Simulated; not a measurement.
# CdSnNa2S4, r2SCAN: a self-consistent calculation at fixed positions

Program: an electronic-structure code (development build), plane waves with its own PAW datasets. The cell is a slab in vacuum. It was generated, and needn't be a real material.

## Input

Lengths are in Å, energies in eV and positions fractional. Keys for the starting density, mixing and convergence are left out.

```yaml
crystal:
  lattice:
    - [6.613592, 0.0, 0.0]
    - [3.32529, 5.637877, 0.0]
    - [0.0, 0.0, 21.27200324]
  atoms:
    - { symbol: Cd, position: [0.70555, 0.251363, 0.57116567] }
    - { symbol: Sn, position: [0.988048, 0.597446, 0.51119959] }
    - { symbol: Na, position: [0.75133, 0.171425, 0.40643231] }
    - { symbol: Na, position: [0.444914, 0.798329, 0.45021721] }
    - { symbol: S, position: [0.275421, 0.534613, 0.59356769] }
    - { symbol: S, position: [0.923675, 0.281102, 0.49321339] }
    - { symbol: S, position: [0.288271, 0.568454, 0.41707681] }
    - { symbol: S, position: [0.667989, 0.859693, 0.54161682] }
kpoints:
  mp_grid: { grid: [3, 3, 1], shift: [0.5, 0.0, 0.0] }
magnetization:
  spin_polarized: false
scf:
  occupations: { method: fermi_dirac }
hamiltonian:
  pseudopotentials: { kind: paw }
  xc: r2scan
basis:
  ecutwfc: 500
efield:
  axis: 3
  dipole_correction: true
```

## Result

- Free energy: -20909.7120 eV per cell, -2613.7140 eV per atom (its zero depends on the PAW datasets)
- Energy extrapolated to zero smearing: -20909.7119 eV per cell
- Valence electrons: 76
- k-points at the start of the run: 5
- Spin: not polarised

Electrons near each atom are the smooth valence density's integral over a sphere (radii in Å: Cd 1.40, Sn 1.40, Na 1.40, S 1.32). The spheres may overlap, only waves up to 11 Å⁻¹ are summed, and the values aren't ionic charges.

| Atom | Electrons |
|---|---|
| Cd 1 | 18.73 |
| Sn 2 | 12.62 |
| Na 3 | 8.25 |
| Na 4 | 8.43 |
| S 5 | 5.26 |
| S 6 | 5.55 |
| S 7 | 5.24 |
| S 8 | 5.64 |

Long-wave Fourier components of the smooth valence density, as the integral over the cell of the density times exp(-iG·r), in electrons:

| h k l | d, Å | Re | Im |
|---|---|---|---|
| 0 0 1 | 21.272 | -69.2 | 3.54 |
| 0 0 2 | 10.636 | 51.1 | -6.51 |
| 0 0 3 | 7.091 | -27.6 | 8.49 |
| 1 1 0 | 5.713 | 15.8 | 11.1 |
| 1 0 0 | 5.697 | -0.80 | 19.2 |
| 0 1 0 | 5.638 | -10.8 | -7.98 |
| 1 1 1 | 5.517 | -16.2 | -8.23 |
| 1 1 -1 | 5.517 | -8.65 | -9.53 |
| 1 0 1 | 5.503 | -4.77 | -17.4 |
| 1 0 -1 | 5.503 | 4.20 | -18.0 |
| 0 1 1 | 5.450 | 14.7 | 3.16 |
| 0 1 -1 | 5.450 | 5.24 | 9.07 |
| 0 0 4 | 5.318 | 5.58 | -9.29 |
| 1 1 2 | 5.033 | 10.4 | 1.83 |

This state isn't known to be the ground state.
